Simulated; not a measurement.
# Fe2Sb2, PBEsol +U: a self-consistent calculation at fixed positions

Program: an electronic-structure code (development build), plane waves with its own PAW datasets. The cell is a known structure type with other elements put in, at an estimated volume. It was generated, and needn't be a real material.

## Input

Lengths are in Å, energies in eV and positions fractional. Keys for the starting density, mixing and convergence are left out.

```yaml
crystal:
  lattice:
    - [5.51595966, 2.75797983, 2.75797983]
    - [2.75797983, 5.51595966, 2.75797983]
    - [2.75797983, 2.75797983, 5.51595966]
  atoms:
    - { symbol: Fe, position: [0.0, 0.0, 0.0], spin: 5.0 }
    - { symbol: Fe, position: [0.5, 0.5, 0.5], spin: 5.0 }
    - { symbol: Sb, position: [0.25, 0.25, 0.25] }
    - { symbol: Sb, position: [0.75, 0.75, 0.75] }
kpoints:
  mp_grid: { grid: [5, 5, 5], shift: [0.0, 0.0, 0.0] }
magnetization:
  spin_polarized: true
scf:
  occupations: { method: fermi_dirac, width: 0.0496 }
hamiltonian:
  pseudopotentials: { kind: paw }
  xc: pbesol
  hubbard:
    projectors: all-electron-ortho-atomic
    sites: [{ species: Fe, l: d, u_eff: 1.77 }]
basis:
  ecutwfc: 420
```

## Result

- Free energy: -21709.7734 eV per cell, -5427.4434 eV per atom (its zero depends on the PAW datasets)
- Energy extrapolated to zero smearing: -21709.7656 eV per cell
- Valence electrons: 62
- k-points at the start of the run: 63 (the crystal's symmetry wasn't imposed)
- Spin: collinear
- Total spin moment of the cell: about 5.8 μB

Electrons near each atom are the smooth valence density's integral over a sphere (radii in Å: Fe 1.40, Sb 1.40). The spheres may overlap, only waves up to 11 Å⁻¹ are summed, and the values aren't ionic charges. The spin moments are the program's own, from other spheres that don't overlap.

| Atom | Electrons | Spin moment, μB |
|---|---|---|
| Fe 1 | 15.31 | 2.97 |
| Fe 2 | 15.31 | 2.97 |
| Sb 3 | 13.17 | -0.08 |
| Sb 4 | 13.17 | -0.08 |

Long-wave Fourier components of the smooth valence density, as its integral over the cell times exp(-iG·r), in electrons:

| h k l | d, Å | Re | Im |
|---|---|---|---|
| 0 0 1 | 3.326 | -0.06 | 0.00 |
| 0 1 0 | 3.326 | 0.06 | 0.00 |
| 2 2 2 | 3.185 | 4.88 | 0.00 |
| 1 1 0 | 3.185 | 4.90 | 0.00 |
| 0 1 1 | 3.185 | 4.89 | 0.00 |
| 1 0 1 | 3.185 | 4.90 | 0.00 |
| 1 1 2 | 2.758 | 38.0 | 0.00 |
| 1 2 1 | 2.758 | 38.0 | 0.00 |
| 2 1 1 | 2.758 | 37.9 | 0.00 |
| 2 2 3 | 2.123 | -0.14 | 0.00 |
| 2 3 2 | 2.123 | 0.14 | 0.00 |
| 3 3 2 | 1.950 | 27.7 | 0.00 |
| 2 3 3 | 1.950 | 27.7 | 0.00 |
| 3 2 3 | 1.950 | 27.7 | 0.00 |

This state isn't known to be the ground state.
